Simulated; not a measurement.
# Li2O, a composed functional: a self-consistent calculation at fixed positions

Program: an electronic-structure code (development build), plane waves with its own PAW datasets. The cell is strained, with displaced atoms. It was generated, and needn't be a real material.

## Input

Lengths are in Å, energies in eV and positions fractional. Keys for the starting density, mixing and convergence are left out.

```yaml
crystal:
  lattice:
    - [-0.006607, 2.157468, 2.211294]
    - [2.167057, -0.068689, 2.273376]
    - [2.255112, 2.307605, -0.156744]
  atoms:
    - { symbol: Li, position: [0.253085, 0.246265, 0.277921] }
    - { symbol: Li, position: [0.696892, 0.747036, 0.777846] }
    - { symbol: O, position: [0.999533, 0.002019, 0.012653] }
kpoints:
  mp_grid: { grid: [7, 7, 6], shift: [0.5, 0.0, 0.5] }
magnetization:
  spin_polarized: false
scf:
  occupations: { method: fermi_dirac }
  lower_state_search: "off"
hamiltonian:
  pseudopotentials: { kind: paw }
  xc: { exchange: r2scan, correlation: pbe }
basis:
  ecutwfc: 500
```

## Result

- Free energy: -982.1196 eV per cell, -327.3732 eV per atom (its zero depends on the PAW datasets)
- Energy extrapolated to zero smearing: -982.1196 eV per cell
- Valence electrons: 12
- k-points at the start of the run: 147
- Spin: not polarised

Electrons near each atom are the smooth valence density's integral over a sphere (radii in Å: Li 1.40, O 0.95). The spheres may overlap, only waves up to 11 Å⁻¹ are summed, and the values aren't ionic charges.

| Atom | Electrons |
|---|---|
| Li 1 | 3.98 |
| Li 2 | 4.15 |
| O 3 | 5.79 |

Long-wave Fourier components of the smooth valence density, as its integral over the cell times exp(-iG·r), in electrons:

| h k l | d, Å | Re | Im |
|---|---|---|---|
| 0 0 1 | 2.766 | 4.43 | -0.35 |
| 0 1 0 | 2.625 | 4.24 | -0.06 |
| 1 0 0 | 2.536 | 3.48 | -0.09 |
| 1 1 1 | 2.529 | 4.65 | -0.37 |
| 1 1 0 | 2.311 | 0.49 | -0.61 |
| 1 0 1 | 2.258 | 0.37 | -0.22 |
| 0 1 1 | 2.212 | 0.29 | 0.17 |
| 0 1 -1 | 1.697 | 4.94 | 0.68 |
| 1 0 -1 | 1.630 | 4.53 | 1.01 |
| 1 1 2 | 1.607 | 4.55 | -0.79 |
| 1 2 1 | 1.568 | 4.44 | -0.14 |
| 1 -1 0 | 1.554 | 4.35 | 0.36 |
| 2 1 1 | 1.544 | 4.18 | 0.21 |
| 1 1 -1 | 1.444 | 1.19 | -0.04 |

This state isn't known to be the ground state.
